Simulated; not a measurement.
# N4Th3, PBE: a self-consistent calculation at fixed positions

Program: an electronic-structure code (development build), plane waves with its own PAW datasets. The cell is strained, with displaced atoms. It was generated, and needn't be a real material.

## Input

Lengths are in Å, energies in eV and positions fractional. Keys for the starting density, mixing and convergence are left out.

```yaml
crystal:
  lattice:
    - [3.720191, -0.027743, 0.042875]
    - [-1.884121, 3.364939, -0.062009]
    - [0.117037, -2.344421, 9.24792]
  atoms:
    - { symbol: "N", position: [0.390511, 0.74249, 0.125735] }
    - { symbol: "N", position: [0.606731, 0.256867, 0.865435] }
    - { symbol: Th, position: [0.984513, 0.016341, 0.001799] }
    - { symbol: Th, position: [0.222483, 0.473759, 0.667773] }
    - { symbol: Th, position: [0.765305, 0.534562, 0.327674] }
    - { symbol: "N", position: [0.11871, 0.26767, 0.398502] }
    - { symbol: "N", position: [0.859266, 0.735524, 0.598671] }
kpoints:
  mp_grid: { grid: [6, 6, 2], shift: [0.0, 0.0, 0.0] }
magnetization:
  spin_polarized: false
scf:
  occupations: { method: fermi_dirac }
  lower_state_search: "off"
hamiltonian:
  pseudopotentials: { kind: paw }
  xc: pbe
basis:
  ecutwfc: 420
```

## Result

- Free energy: -41247.6572 eV per cell, -5892.5225 eV per atom (its zero depends on the PAW datasets)
- Energy extrapolated to zero smearing: -41247.6566 eV per cell
- Valence electrons: 56
- k-points at the start of the run: 40
- Spin: not polarised

Electrons near each atom are the smooth valence density's integral over a sphere (radii in Å: N 1.02, Th 1.40). The spheres may overlap, only waves up to 11 Å⁻¹ are summed, and the values aren't ionic charges.

| Atom | Electrons |
|---|---|
| N 1 | 4.83 |
| N 2 | 4.78 |
| Th 3 | 8.69 |
| Th 4 | 8.81 |
| Th 5 | 8.80 |
| N 6 | 5.04 |
| N 7 | 5.05 |

Long-wave Fourier components of the smooth valence density, as its integral over the cell times exp(-iG·r), in electrons:

| h k l | d, Å | Re | Im |
|---|---|---|---|
| 0 0 1 | 9.217 | -0.85 | -0.13 |
| 0 0 2 | 4.609 | 1.69 | -0.37 |
| 0 1 -1 | 3.335 | 6.98 | -0.50 |
| 0 1 0 | 3.238 | -5.54 | -0.22 |
| 1 -1 0 | 3.237 | 5.45 | 1.31 |
| 1 0 0 | 3.213 | 4.99 | 0.79 |
| 1 -1 1 | 3.206 | -2.93 | 0.20 |
| 1 0 -1 | 3.142 | -5.26 | 0.22 |
| 0 0 3 | 3.072 | 9.10 | -0.18 |
| 0 1 -2 | 3.043 | -4.70 | -0.04 |
| 1 0 1 | 2.937 | -4.01 | -0.15 |
| 1 -1 -1 | 2.922 | -3.77 | 0.78 |
| 1 -1 2 | 2.855 | 11.4 | 1.15 |
| 0 1 1 | 2.836 | 9.13 | -0.31 |

This state isn't known to be the ground state.
